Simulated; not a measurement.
# Be15, r2SCAN: a self-consistent calculation at fixed positions

Program: an electronic-structure code (development build), plane waves with its own PAW datasets. The cell is a known structure type with other elements put in, then strained and with its atoms displaced. It was generated, and needn't be a real material.

## Input

Lengths are in Å, energies in eV and positions fractional. Keys for the starting density, mixing and convergence are left out.

```yaml
crystal:
  lattice:
    - [4.211864, -0.006888, 0.004005]
    - [-1.921214, 7.122356, 0.003416]
    - [-0.754617, -0.151821, 4.118942]
  atoms:
    - { symbol: Be, position: [0.734192, 0.365255, 0.180586] }
    - { symbol: Be, position: [0.240516, 0.623418, 0.787648] }
    - { symbol: Be, position: [0.034879, 0.008935, 0.996694] }
    - { symbol: Be, position: [0.916971, 0.118505, 0.47874] }
    - { symbol: Be, position: [0.111624, 0.877015, 0.512906] }
    - { symbol: Be, position: [0.837206, 0.406918, 0.678969] }
    - { symbol: Be, position: [0.138485, 0.584287, 0.298748] }
    - { symbol: Be, position: [0.156066, 0.311313, 0.040948] }
    - { symbol: Be, position: [0.840461, 0.667039, 0.964138] }
    - { symbol: Be, position: [0.526444, 0.131442, 0.828091] }
    - { symbol: Be, position: [0.456863, 0.870356, 0.134137] }
    - { symbol: Be, position: [0.428437, 0.119518, 0.349487] }
    - { symbol: Be, position: [0.581729, 0.866435, 0.675147] }
    - { symbol: Be, position: [0.306706, 0.377605, 0.569726] }
    - { symbol: Be, position: [0.692446, 0.640849, 0.426064] }
kpoints:
  mp_grid: { grid: [5, 3, 5], shift: [0.5, 0.5, 0.5] }
magnetization:
  spin_polarized: false
scf:
  occupations: { method: fermi_dirac, width: 0.013 }
  lower_state_search: "off"
hamiltonian:
  pseudopotentials: { kind: paw }
  xc: r2scan
basis:
  ecutwfc: 500
```

## Result

- Free energy: -1396.7661 eV per cell, -93.1177 eV per atom (its zero depends on the PAW datasets)
- Energy extrapolated to zero smearing: -1396.7655 eV per cell
- Valence electrons: 30
- k-points at the start of the run: 38
- Spin: not polarised

Electrons near each atom are the smooth valence density's integral over a sphere (radii in Å: Be 1.31). The spheres may overlap, only waves up to 11 Å⁻¹ are summed, and the values aren't ionic charges.

| Atom | Electrons |
|---|---|
| Be 1 | 2.36 |
| Be 2 | 2.44 |
| Be 3 | 2.24 |
| Be 4 | 2.22 |
| Be 5 | 2.29 |
| Be 6 | 2.51 |
| Be 7 | 2.57 |
| Be 8 | 2.24 |
| Be 9 | 2.29 |
| Be 10 | 2.26 |
| Be 11 | 2.20 |
| Be 12 | 2.63 |
| Be 13 | 2.52 |
| Be 14 | 2.35 |
| Be 15 | 2.31 |

Long-wave Fourier components of the smooth valence density, as its integral over the cell times exp(-iG·r), in electrons:

| h k l | d, Å | Re | Im |
|---|---|---|---|
| 0 1 0 | 7.114 | -0.16 | -0.09 |
| 0 0 1 | 4.120 | -0.93 | 0.16 |
| 1 0 0 | 3.997 | 0.49 | -0.36 |
| 1 -1 0 | 3.959 | -1.40 | -0.39 |
| 0 1 -1 | 3.623 | 0.48 | -0.05 |
| 0 2 0 | 3.557 | 0.36 | -0.22 |
| 0 1 1 | 3.510 | -0.21 | -0.05 |
| 1 0 -1 | 3.172 | 0.54 | 0.17 |
| 1 1 0 | 3.148 | -1.24 | -0.31 |
| 1 -1 -1 | 3.115 | 0.48 | -0.08 |
| 1 -2 0 | 3.094 | 0.63 | -0.03 |
| 0 2 -1 | 2.742 | 0.12 | 0.04 |
| 1 1 -1 | 2.719 | 0.05 | -0.25 |
| 1 -1 1 | 2.650 | -0.90 | -0.13 |

This state isn't known to be the ground state.
